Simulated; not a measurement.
# Cr4As4, r2SCAN: a self-consistent calculation at fixed positions

Program: an electronic-structure code (development build), plane waves with its own PAW datasets. The cell is strained, with displaced atoms. It was generated, and needn't be a real material.

## Input

Lengths are in Å, energies in eV and positions fractional. Keys for the starting density, mixing and convergence are left out.

```yaml
crystal:
  lattice:
    - [6.224232, -0.107403, -0.035611]
    - [-0.0991, 5.601833, 0.032519]
    - [-0.019952, 0.019746, 3.431111]
  atoms:
    - { symbol: Cr, position: [0.152458, 0.954522, 0.243591] }
    - { symbol: Cr, position: [0.83849, 0.032332, 0.797369] }
    - { symbol: Cr, position: [0.711934, 0.506087, 0.711239] }
    - { symbol: Cr, position: [0.338797, 0.488482, 0.320955] }
    - { symbol: As, position: [0.550687, 0.239775, 0.184635] }
    - { symbol: As, position: [0.431654, 0.807021, 0.747219] }
    - { symbol: As, position: [0.072553, 0.302498, 0.841625] }
    - { symbol: As, position: [0.896415, 0.693014, 0.226434] }
kpoints:
  mp_grid: { grid: [3, 3, 5], shift: [0.5, 0.0, 0.5] }
magnetization:
  spin_polarized: false
scf:
  occupations: { method: methfessel_paxton, width: 0.2492 }
  lower_state_search: "off"
hamiltonian:
  pseudopotentials: { kind: paw }
  xc: r2scan
basis:
  ecutwfc: 500
```

## Result

- Free energy: -32985.0476 eV per cell, -4123.1310 eV per atom (its zero depends on the PAW datasets)
- Energy extrapolated to zero smearing: -32985.0388 eV per cell
- Valence electrons: 116
- k-points at the start of the run: 23
- Spin: not polarised

Electrons near each atom are the smooth valence density's integral over a sphere (radii in Å: Cr 1.40, As 1.40). The spheres may overlap, only waves up to 11 Å⁻¹ are summed, and the values aren't ionic charges.

| Atom | Electrons |
|---|---|
| Cr 1 | 13.75 |
| Cr 2 | 13.83 |
| Cr 3 | 13.92 |
| Cr 4 | 13.96 |
| As 5 | 14.69 |
| As 6 | 14.30 |
| As 7 | 14.63 |
| As 8 | 14.77 |

Long-wave Fourier components of the smooth valence density, as the integral over the cell of the density times exp(-iG·r), in electrons:

| h k l | d, Å | Re | Im |
|---|---|---|---|
| 1 0 0 | 6.221 | 2.04 | 2.80 |
| 0 1 0 | 5.599 | -4.15 | -0.35 |
| 1 -1 0 | 4.236 | 9.29 | -4.11 |
| 1 1 0 | 4.091 | 9.23 | -2.33 |
| 0 0 1 | 3.431 | 8.26 | -0.49 |
| 2 0 0 | 3.111 | 3.95 | 7.29 |
| 1 0 -1 | 3.019 | 21.5 | 2.12 |
| 1 0 1 | 2.990 | -7.67 | 4.08 |
| 0 1 1 | 2.940 | 9.47 | -5.33 |
| 0 1 -1 | 2.911 | 5.10 | -10.8 |
| 0 2 0 | 2.800 | 1.74 | 6.57 |
| 2 -1 0 | 2.760 | 28.3 | 2.31 |
| 1 -1 -1 | 2.687 | 30.7 | 8.64 |
| 2 1 0 | 2.680 | -17.8 | -7.58 |

This state isn't known to be the ground state. Spin polarisation was switched off, and a magnetic state may lie much lower.
